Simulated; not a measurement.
# S4Ag2GeBa, PBE: a self-consistent calculation at fixed positions

Program: an electronic-structure code (development build), plane waves with its own PAW datasets. The cell is a crystal's, with a point defect. It was generated, and needn't be a real material.

## Input

Lengths are in Å, energies in eV and positions fractional. Keys for the starting density, mixing and convergence are left out.

```yaml
crystal:
  lattice:
    - [-3.277703, 3.514838, 3.946005]
    - [3.347353, -3.351892, 3.866546]
    - [3.197615, 3.271804, -3.807225]
  atoms:
    - { symbol: S, position: [0.472443, 0.518286, 0.023624] }
    - { symbol: Ag, position: [0.765511, 0.267052, 0.504756] }
    - { symbol: Ag, position: [0.246311, 0.741433, 0.520884] }
    - { symbol: Ge, position: [0.547859, 0.542964, 0.378373] }
    - { symbol: S, position: [0.484268, 0.864268, 0.010461] }
    - { symbol: S, position: [0.165634, 0.171104, 0.657742] }
    - { symbol: S, position: [0.857797, 0.458937, 0.973406] }
    - { symbol: Ba, position: [0.968517, 0.038228, 0.993321] }
kpoints:
  mp_grid: { grid: [4, 4, 4], shift: [0.5, 0.0, 0.5] }
magnetization:
  spin_polarized: false
scf:
  occupations: { method: fermi_dirac }
  lower_state_search: "off"
hamiltonian:
  pseudopotentials: { kind: paw }
  xc: pbe
basis:
  ecutwfc: 420
```

## Result

- Free energy: -29033.5742 eV per cell, -3629.1968 eV per atom (its zero depends on the PAW datasets)
- Energy extrapolated to zero smearing: -29033.5259 eV per cell
- Valence electrons: 86
- k-points at the start of the run: 32
- Spin: not polarised

Electrons near each atom are the smooth valence density's integral over a sphere (radii in Å: S 1.32, Ag 1.40, Ge 1.40, Ba 1.40). The spheres may overlap, only waves up to 11 Å⁻¹ are summed, and the values aren't ionic charges.

| Atom | Electrons |
|---|---|
| S 1 | 5.94 |
| Ag 2 | 18.22 |
| Ag 3 | 18.07 |
| Ge 4 | 13.52 |
| S 5 | 5.47 |
| S 6 | 5.46 |
| S 7 | 5.39 |
| Ba 8 | 7.45 |

Long-wave Fourier components of the smooth valence density, as the integral over the cell of the density times exp(-iG·r), in electrons:

| h k l | d, Å | Re | Im |
|---|---|---|---|
| 1 0 0 | 5.228 | -6.76 | 3.32 |
| 0 1 0 | 5.061 | -11.5 | 0.49 |
| 0 1 -1 | 5.017 | 5.96 | -8.60 |
| 1 0 -1 | 4.969 | -0.85 | -8.52 |
| 1 -1 0 | 4.767 | -12.7 | 4.30 |
| 0 0 1 | 4.652 | -23.5 | -1.94 |
| 1 1 -1 | 3.903 | -28.5 | 7.65 |
| 1 -1 1 | 3.390 | 20.0 | -4.52 |
| 1 -1 -1 | 3.271 | 19.2 | 9.82 |
| 1 1 0 | 3.054 | 35.4 | -14.0 |
| 2 0 -1 | 3.043 | 29.8 | 17.9 |
| 0 2 -1 | 2.997 | 28.4 | 14.0 |
| 1 1 -2 | 2.930 | 24.1 | -9.81 |
| 2 -1 0 | 2.861 | -6.36 | -1.89 |

This state isn't known to be the ground state.
